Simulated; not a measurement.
# C2Br6F6Si2, PBE: a self-consistent calculation at fixed positions

Program: an electronic-structure code (development build), plane waves with its own PAW datasets. The cell is a known structure type with other elements put in, then strained and with its atoms displaced. It was generated, and needn't be a real material.

## Input

Lengths are in Å, energies in eV and positions fractional. Keys for the starting density, mixing and convergence are left out.

```yaml
crystal:
  lattice:
    - [6.135436, 4.884804, -0.016401]
    - [6.120252, -4.865962, -0.006644]
    - [0.323333, 0.006947, -6.450829]
  atoms:
    - { symbol: C, position: [0.332843, 0.365445, 0.237686] }
    - { symbol: C, position: [0.639539, 0.638731, 0.759069] }
    - { symbol: Br, position: [0.28462, 0.948017, 0.181156] }
    - { symbol: Br, position: [0.050692, 0.721814, 0.810975] }
    - { symbol: Br, position: [0.699355, 0.044048, 0.823633] }
    - { symbol: Br, position: [0.95278, 0.278892, 0.199745] }
    - { symbol: F, position: [0.373945, 0.361496, 0.024943] }
    - { symbol: F, position: [0.639453, 0.625018, 0.979675] }
    - { symbol: Br, position: [0.174128, 0.180437, 0.625777] }
    - { symbol: Br, position: [0.82088, 0.818651, 0.356272] }
    - { symbol: Si, position: [0.19065, 0.184878, 0.319105] }
    - { symbol: Si, position: [0.815173, 0.79406, 0.678776] }
    - { symbol: F, position: [0.522537, 0.293982, 0.313544] }
    - { symbol: F, position: [0.715405, 0.476842, 0.69605] }
    - { symbol: F, position: [0.47962, 0.694559, 0.690356] }
    - { symbol: F, position: [0.304903, 0.505377, 0.303547] }
kpoints:
  mp_grid: { grid: [3, 3, 3], shift: [0.5, 0.0, 0.0] }
magnetization:
  spin_polarized: false
scf:
  occupations: { method: fermi_dirac }
  lower_state_search: "off"
hamiltonian:
  pseudopotentials: { kind: paw }
  xc: pbe
basis:
  ecutwfc: 420
```

## Result

- Free energy: -23322.1983 eV per cell, -1457.6374 eV per atom (its zero depends on the PAW datasets)
- Energy extrapolated to zero smearing: -23322.1983 eV per cell
- Valence electrons: 100
- k-points at the start of the run: 14
- Spin: not polarised

Electrons near each atom are the smooth valence density's integral over a sphere (radii in Å: C 1.06, Br 1.40, F 0.96, Si 1.40). The spheres may overlap, only waves up to 11 Å⁻¹ are summed, and the values aren't ionic charges.

| Atom | Electrons |
|---|---|
| C 1 | 5.79 |
| C 2 | 5.34 |
| Br 3 | 6.27 |
| Br 4 | 6.29 |
| Br 5 | 6.17 |
| Br 6 | 6.31 |
| F 7 | 6.80 |
| F 8 | 6.77 |
| Br 9 | 6.33 |
| Br 10 | 6.23 |
| Si 11 | 4.82 |
| Si 12 | 4.36 |
| F 13 | 6.70 |
| F 14 | 6.85 |
| F 15 | 6.86 |
| F 16 | 7.07 |

Long-wave Fourier components of the smooth valence density, as its integral over the cell times exp(-iG·r), in electrons:

| h k l | d, Å | Re | Im |
|---|---|---|---|
| 1 0 0 | 7.638 | -14.0 | 0.29 |
| 0 1 0 | 7.615 | -14.4 | -0.96 |
| 0 0 1 | 6.450 | 2.92 | -0.84 |
| 1 1 0 | 6.120 | -1.82 | -0.26 |
| 1 0 1 | 5.013 | -23.7 | 0.33 |
| 0 1 1 | 4.998 | -23.0 | 0.17 |
| 1 -1 0 | 4.875 | 27.7 | -1.36 |
| 0 1 -1 | 4.849 | 16.7 | 1.34 |
| 1 0 -1 | 4.847 | 14.8 | 0.52 |
| 1 1 1 | 4.559 | 15.1 | 1.01 |
| 1 1 -1 | 4.329 | -13.6 | 0.34 |
| 1 -1 1 | 3.893 | 1.66 | -2.22 |
| 1 -1 -1 | 3.886 | -0.44 | 0.77 |
| 2 0 0 | 3.819 | -8.81 | -0.14 |

This state isn't known to be the ground state.
